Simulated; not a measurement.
# TaFO4, ωPBEh: a self-consistent calculation at fixed positions

Program: an electronic-structure code (development build), plane waves with its own PAW datasets. The cell is a known structure type with other elements put in, at an estimated volume. It was generated, and needn't be a real material.

## Input

Lengths are in Å, energies in eV and positions fractional. Keys for the starting density, mixing and convergence are left out.

```yaml
crystal:
  lattice:
    - [0.0, 3.301575, 3.301575]
    - [3.301575, 0.0, 3.301575]
    - [3.301575, 3.301575, 0.0]
  atoms:
    - { symbol: Ta, position: [0.5, 0.5, 0.5] }
    - { symbol: F, position: [0.0, 0.0, 0.0] }
    - { symbol: O, position: [0.127, 0.127, 0.127] }
    - { symbol: O, position: [0.619, 0.127, 0.127] }
    - { symbol: O, position: [0.127, 0.127, 0.619] }
    - { symbol: O, position: [0.127, 0.619, 0.127] }
kpoints:
  mp_grid: { grid: [3, 3, 3], shift: [0, 0, 0] }
magnetization:
  spin_polarized: false
scf:
  occupations: { method: fermi_dirac, width: 0.0805 }
hamiltonian:
  pseudopotentials: { kind: paw }
  xc: wpbeh
basis:
  ecutwfc: 420
```

## Result

The hybrid ran on the mesh above. Its free energy and density were then corrected to a 5×5×5 mesh, by adding the change that a PBE run showed between the two meshes.

- Free energy: -12972.8393 eV per cell, -2162.1399 eV per atom (its zero depends on the PAW datasets)
- Valence electrons: 44
- k-points at the start of the run: 4
- Spin: not polarised

Electrons near each atom are the smooth valence density's integral over a sphere (radii in Å: Ta 1.40, F 0.96, O 0.95). The spheres may overlap, only waves up to 11 Å⁻¹ are summed, and the values aren't ionic charges.

| Atom | Electrons |
|---|---|
| Ta 1 | 10.29 |
| F 2 | 7.19 |
| O 3 | 5.58 |
| O 4 | 5.58 |
| O 5 | 5.58 |
| O 6 | 5.58 |

Long-wave Fourier components of the smooth valence density, as its integral over the cell times exp(-iG·r), in electrons:

| h k l | d, Å | Re | Im |
|---|---|---|---|
| 1 1 1 | 3.812 | 4.33 | 7.23 |
| 0 0 1 | 3.812 | 4.33 | -7.23 |
| 0 1 0 | 3.812 | 4.33 | -7.23 |
| 1 0 0 | 3.812 | 4.33 | -7.23 |
| 0 1 1 | 3.302 | 11.7 | 0.00 |
| 1 0 1 | 3.302 | 11.7 | 0.00 |
| 1 1 0 | 3.302 | 11.7 | 0.00 |
| 0 1 -1 | 2.335 | 8.59 | 0.00 |
| 1 0 -1 | 2.335 | 8.59 | 0.00 |
| 1 1 2 | 2.335 | 8.59 | 0.00 |
| 1 2 1 | 2.335 | 8.59 | 0.00 |
| 1 -1 0 | 2.335 | 8.59 | 0.00 |
| 2 1 1 | 2.335 | 8.59 | 0.00 |
| 1 2 2 | 1.991 | -3.99 | 4.26 |

This state isn't known to be the ground state.
